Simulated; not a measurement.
# Mg4B2, a composed functional: a self-consistent calculation at fixed positions

Program: an electronic-structure code (development build), plane waves with its own PAW datasets. The cell is a known structure type with other elements put in, at an estimated volume. It was generated, and needn't be a real material.

## Input

Lengths are in Å, energies in eV and positions fractional. Keys for the starting density, mixing and convergence are left out.

```yaml
crystal:
  lattice:
    - [4.892192, 0.0, 0.0]
    - [0.0, 5.346084, 0.0]
    - [0.0, 0.0, 3.242414]
  atoms:
    - { symbol: Mg, position: [0.25, 0.34489, 0.0] }
    - { symbol: Mg, position: [0.75, 0.65511, 0.0] }
    - { symbol: Mg, position: [0.75, 0.15511, 0.5] }
    - { symbol: Mg, position: [0.25, 0.84489, 0.5] }
    - { symbol: B, position: [0.0, 0.0, 0.0] }
    - { symbol: B, position: [0.5, 0.5, 0.5] }
kpoints:
  mp_grid: { grid: [3, 2, 4], shift: [0, 0, 0] }
magnetization:
  spin_polarized: false
scf:
  occupations: { method: fermi_dirac }
hamiltonian:
  pseudopotentials: { kind: paw }
  xc:
    exchange: hjs_pbesol
    correlation: pbesol
    exx: { coeff: 0.231, omega: 0.262 }
basis:
  ecutwfc: 420
```

## Result

The hybrid ran on the mesh above. Its free energy and density were then corrected to a 4×4×6 mesh, by adding the change that a PBEsol run showed between the two meshes.

- Free energy: -7965.5128 eV per cell, -1327.5855 eV per atom (its zero depends on the PAW datasets)
- Valence electrons: 46
- k-points at the start of the run: 12
- Spin: not polarised

Electrons near each atom are the smooth valence density's integral over a sphere (radii in Å: Mg 1.40, B 1.15). The spheres may overlap, only waves up to 11 Å⁻¹ are summed, and the values aren't ionic charges.

| Atom | Electrons |
|---|---|
| Mg 1 | 9.40 |
| Mg 2 | 9.40 |
| Mg 3 | 9.40 |
| Mg 4 | 9.40 |
| B 5 | 2.81 |
| B 6 | 2.81 |

Long-wave Fourier components of the smooth valence density, as its integral over the cell times exp(-iG·r), in electrons:

| h k l | d, Å | Re | Im |
|---|---|---|---|
| 1 1 0 | 3.609 | 3.89 | 0.00 |
| 1 -1 0 | 3.609 | 3.89 | 0.00 |
| 0 1 1 | 2.772 | -12.7 | 0.00 |
| 0 1 -1 | 2.772 | -12.7 | 0.00 |
| 1 0 1 | 2.703 | 2.40 | 0.00 |
| 1 0 -1 | 2.703 | 2.40 | 0.00 |
| 0 2 0 | 2.673 | -7.79 | 0.00 |
| 2 0 0 | 2.446 | -24.1 | 0.00 |
| 1 1 1 | 2.412 | -21.1 | 0.00 |
| 1 1 -1 | 2.412 | -21.1 | 0.00 |
| 1 -1 1 | 2.412 | 21.1 | 0.00 |
| 1 -1 -1 | 2.412 | 21.1 | 0.00 |
| 1 2 0 | 2.346 | 23.4 | 0.00 |
| 1 -2 0 | 2.346 | -23.4 | 0.00 |

This state isn't known to be the ground state.
